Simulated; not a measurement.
# OH2, PBE: a self-consistent calculation at fixed positions

Program: an electronic-structure code (development build), plane waves with its own PAW datasets. The system is an isolated atom, molecule or cluster in a periodic box.

## Input

Lengths are in Å, energies in eV and positions fractional. Keys for the starting density, mixing and convergence are left out.

```yaml
crystal:
  lattice:
    - [13.221508, 0.0, 0.0]
    - [0.0, 12.576277, 0.0]
    - [0.0, 0.0, 12.215627]
  atoms:
    - { symbol: O, position: [0.497062266, 0.469789017, 0.50547195] }
    - { symbol: H, position: [0.553137436, 0.492042936, 0.483658919] }
    - { symbol: H, position: [0.446862564, 0.530210983, 0.516341081] }
kpoints:
  mp_grid: { grid: [1, 1, 1], shift: [0.0, 0.0, 0.0] }
magnetization:
  spin_polarized: false
scf:
  occupations: { method: fermi_dirac }
  lower_state_search: "off"
hamiltonian:
  pseudopotentials: { kind: paw }
  xc: pbe
basis:
  ecutwfc: 420
```

## Result

- Free energy: -598.5476 eV per cell, -199.5159 eV per atom (its zero depends on the PAW datasets)
- Energy extrapolated to zero smearing: -598.5476 eV per cell
- Valence electrons: 8
- k-points at the start of the run: 1
- Spin: not polarised

Electrons near each atom are the smooth valence density's integral over a sphere (radii in Å: O 0.95, H 0.66). The spheres may overlap, only waves up to 11 Å⁻¹ are summed, and the values aren't ionic charges.

| Atom | Electrons |
|---|---|
| O 1 | 6.05 |
| H 2 | 1.47 |
| H 3 | 0.92 |

Long-wave Fourier components of the smooth valence density, as its integral over the cell times exp(-iG·r), in electrons:

| h k l | d, Å | Re | Im |
|---|---|---|---|
| 1 0 0 | 13.222 | -7.78 | -0.13 |
| 0 1 0 | 12.576 | -7.69 | -1.14 |
| 0 0 1 | 12.216 | -7.79 | 0.23 |
| 1 1 0 | 9.112 | 7.49 | 1.24 |
| 1 -1 0 | 9.112 | 7.46 | -1.00 |
| 1 0 1 | 8.972 | 7.60 | -0.10 |
| 1 0 -1 | 8.972 | 7.54 | 0.34 |
| 0 1 1 | 8.762 | 7.51 | 0.89 |
| 0 1 -1 | 8.762 | 7.46 | 1.32 |
| 1 1 1 | 7.304 | -7.35 | -0.99 |
| 1 1 -1 | 7.304 | -7.24 | -1.42 |
| 1 -1 1 | 7.304 | -7.26 | 1.18 |
| 1 -1 -1 | 7.304 | -7.26 | 0.77 |
| 2 0 0 | 6.611 | 7.16 | 0.24 |

This state isn't known to be the ground state.
